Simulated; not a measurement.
# Tl4Ca2O8, r2SCAN: a self-consistent calculation at fixed positions

Program: an electronic-structure code (development build), plane waves with its own PAW datasets. The cell is strained, with displaced atoms. It was generated, and needn't be a real material.

## Input

Lengths are in Å, energies in eV and positions fractional. Keys for the starting density, mixing and convergence are left out.

```yaml
crystal:
  lattice:
    - [3.246789, 0.003352, 0.022539]
    - [1.617839, -5.473004, -0.022753]
    - [-0.071021, -0.064693, -10.329414]
  atoms:
    - { symbol: Tl, position: [0.388226, 0.267123, 0.936483] }
    - { symbol: Tl, position: [0.650802, 0.708648, 0.431518] }
    - { symbol: Tl, position: [0.619457, 0.707765, 0.10182] }
    - { symbol: Tl, position: [0.36973, 0.267564, 0.571844] }
    - { symbol: Ca, position: [0.098956, 0.792694, 0.745132] }
    - { symbol: Ca, position: [0.878457, 0.196078, 0.234506] }
    - { symbol: O, position: [0.322332, 0.426469, 0.366089] }
    - { symbol: O, position: [0.709689, 0.587171, 0.890627] }
    - { symbol: O, position: [0.673215, 0.590198, 0.631919] }
    - { symbol: O, position: [0.205438, 0.490594, 0.133888] }
    - { symbol: O, position: [0.026001, 0.979788, 0.011281] }
    - { symbol: O, position: [0.951838, 0.042506, 0.506626] }
    - { symbol: O, position: [0.501305, 0.029879, 0.76903] }
    - { symbol: O, position: [0.548871, 0.918685, 0.254114] }
kpoints:
  mp_grid: { grid: [6, 4, 2], shift: [0.5, 0.0, 0.0] }
magnetization:
  spin_polarized: false
scf:
  occupations: { method: fermi_dirac }
  lower_state_search: "off"
hamiltonian:
  pseudopotentials: { kind: paw }
  xc: r2scan
basis:
  ecutwfc: 500
```

## Result

- Free energy: -54023.0214 eV per cell, -3858.7872 eV per atom (its zero depends on the PAW datasets)
- Energy extrapolated to zero smearing: -54023.0159 eV per cell
- Valence electrons: 120
- k-points at the start of the run: 24
- Spin: not polarised

Electrons near each atom are the smooth valence density's integral over a sphere (radii in Å: Tl 1.40, Ca 1.40, O 0.95). The spheres may overlap, only waves up to 11 Å⁻¹ are summed, and the values aren't ionic charges.

| Atom | Electrons |
|---|---|
| Tl 1 | 11.22 |
| Tl 2 | 11.31 |
| Tl 3 | 11.79 |
| Tl 4 | 11.34 |
| Ca 5 | 8.89 |
| Ca 6 | 8.66 |
| O 7 | 5.62 |
| O 8 | 5.57 |
| O 9 | 5.62 |
| O 10 | 5.78 |
| O 11 | 5.60 |
| O 12 | 5.66 |
| O 13 | 5.70 |
| O 14 | 5.80 |

Long-wave Fourier components of the smooth valence density, as its integral over the cell times exp(-iG·r), in electrons:

| h k l | d, Å | Re | Im |
|---|---|---|---|
| 0 0 1 | 10.328 | 0.76 | -3.10 |
| 0 1 0 | 5.474 | -1.52 | 3.65 |
| 0 0 2 | 5.164 | 6.66 | -4.35 |
| 0 1 1 | 4.862 | 1.03 | 4.48 |
| 0 1 -1 | 4.812 | -0.61 | -1.51 |
| 0 1 2 | 3.780 | -3.71 | -4.55 |
| 0 1 -2 | 3.733 | -8.43 | -6.16 |
| 0 0 3 | 3.443 | -4.69 | 1.26 |
| 1 0 0 | 3.114 | -14.9 | 3.43 |
| 1 1 0 | 3.111 | -9.93 | 0.52 |
| 1 0 -1 | 2.996 | -3.75 | -1.13 |
| 1 1 -1 | 2.987 | 5.63 | -0.16 |
| 1 1 1 | 2.971 | -5.48 | -0.92 |
| 1 0 1 | 2.968 | 7.02 | -2.92 |

This state isn't known to be the ground state.
